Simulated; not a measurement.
# In3Ho, r2SCAN: a self-consistent calculation at fixed positions

Program: an electronic-structure code (development build), plane waves with its own PAW datasets. The cell matches entry 1523780 of the Crystallography Open Database, at 1.046 times its volume per atom.

## Input

Lengths are in Å, energies in eV and positions fractional. Keys for the starting density, mixing and convergence are left out.

```yaml
crystal:
  lattice:
    - [4.642795, 0.0, 0.0]
    - [0.0, 4.642795, 0.0]
    - [0.0, 0.0, 4.642795]
  atoms:
    - { symbol: In, position: [0.0, 0.5, 0.5] }
    - { symbol: In, position: [0.5, 0.0, 0.5] }
    - { symbol: In, position: [0.5, 0.5, 0.0] }
    - { symbol: Ho, position: [0.0, 0.0, 0.0] }
kpoints:
  mp_grid: { grid: [4, 4, 4], shift: [0.0, 0.0, 0.0] }
magnetization:
  spin_polarized: false
scf:
  occupations: { method: fermi_dirac }
  lower_state_search: standard
hamiltonian:
  pseudopotentials: { kind: paw }
  xc: r2scan
basis:
  ecutwfc: 500
```

## Result

- Free energy: -28165.5764 eV per cell, -7041.3941 eV per atom (its zero depends on the PAW datasets)
- Energy extrapolated to zero smearing: -28165.3813 eV per cell
- Valence electrons: 60
- k-points at the start of the run: 36 (the crystal's symmetry wasn't imposed)
- Spin: not polarised

Electrons near each atom are the smooth valence density's integral over a sphere (radii in Å: In 1.40, Ho 1.40). The spheres may overlap, only waves up to 11 Å⁻¹ are summed, and the values aren't ionic charges.

| Atom | Electrons |
|---|---|
| In 1 | 11.45 |
| In 2 | 11.45 |
| In 3 | 11.45 |
| Ho 4 | 18.91 |

Long-wave Fourier components of the smooth valence density, as its integral over the cell times exp(-iG·r), in electrons:

| h k l | d, Å | Re | Im |
|---|---|---|---|
| 0 0 1 | 4.643 | 6.90 | 0.00 |
| 0 1 0 | 4.643 | 6.90 | 0.00 |
| 1 0 0 | 4.643 | 6.90 | 0.00 |
| 0 1 1 | 3.283 | 6.11 | 0.00 |
| 0 1 -1 | 3.283 | 6.11 | 0.00 |
| 1 0 1 | 3.283 | 6.11 | 0.00 |
| 1 0 -1 | 3.283 | 6.11 | 0.00 |
| 1 1 0 | 3.283 | 6.11 | 0.00 |
| 1 -1 0 | 3.283 | 6.11 | 0.00 |
| 1 1 1 | 2.680 | 32.7 | 0.00 |
| 1 1 -1 | 2.680 | 32.7 | 0.00 |
| 1 -1 1 | 2.680 | 32.7 | 0.00 |
| 1 -1 -1 | 2.680 | 32.7 | 0.00 |
| 0 0 2 | 2.321 | 28.3 | 0.00 |

This state isn't known to be the ground state.
